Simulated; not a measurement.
# W, a composed functional: a self-consistent calculation at fixed positions

Program: an electronic-structure code (development build), plane waves with its own PAW datasets. The cell matches entry 9006503 of the Crystallography Open Database, at 0.977 times its volume per atom.

## Input

Lengths are in Å, energies in eV and positions fractional. Keys for the starting density, mixing and convergence are left out.

```yaml
crystal:
  lattice:
    - [-1.59251367, 1.59251367, 1.59251367]
    - [1.59251367, -1.59251367, 1.59251367]
    - [1.59251367, 1.59251367, -1.59251367]
  atoms:
    - { symbol: W, position: [0.0, 0.0, 0.0] }
kpoints:
  mp_grid: { grid: [8, 8, 8], shift: [0.5, 0.5, 0.5] }
magnetization:
  spin_polarized: false
scf:
  occupations: { method: fermi_dirac, width: 0.1423 }
  lower_state_search: "off"
hamiltonian:
  pseudopotentials: { kind: paw }
  xc: { exchange: { rpbe: 0.88, slater: 0.12 }, correlation: lda }
basis:
  ecutwfc: 420
```

## Result

- Free energy: -10440.9132 eV per cell, -10440.9132 eV per atom (its zero depends on the PAW datasets)
- Energy extrapolated to zero smearing: -10440.8911 eV per cell
- Valence electrons: 14
- k-points at the start of the run: 26
- Spin: not polarised

Electrons near each atom are the smooth valence density's integral over a sphere (radii in Å: W 1.40). The spheres may overlap, only waves up to 11 Å⁻¹ are summed, and the values aren't ionic charges.

| Atom | Electrons |
|---|---|
| W 1 | 12.66 |

Long-wave Fourier components of the smooth valence density, as its integral over the cell times exp(-iG·r), in electrons:

| h k l | d, Å | Re | Im |
|---|---|---|---|
| 1 0 -1 | 2.252 | 4.86 | 0.00 |
| 1 -1 0 | 2.252 | 4.86 | 0.00 |
| 0 0 1 | 2.252 | 4.86 | 0.00 |
| 0 1 0 | 2.252 | 4.86 | 0.00 |
| 0 1 -1 | 2.252 | 4.86 | 0.00 |
| 1 0 0 | 2.252 | 4.86 | 0.00 |
| 1 -1 -1 | 1.593 | 2.17 | 0.00 |
| 1 1 -1 | 1.593 | 2.17 | 0.00 |
| 1 -1 1 | 1.593 | 2.17 | 0.00 |
| 0 1 1 | 1.300 | 1.03 | 0.00 |
| 0 1 -2 | 1.300 | 1.03 | 0.00 |
| 0 2 -1 | 1.300 | 1.03 | 0.00 |
| 1 0 1 | 1.300 | 1.03 | 0.00 |
| 1 0 -2 | 1.300 | 1.03 | 0.00 |

This state isn't known to be the ground state.
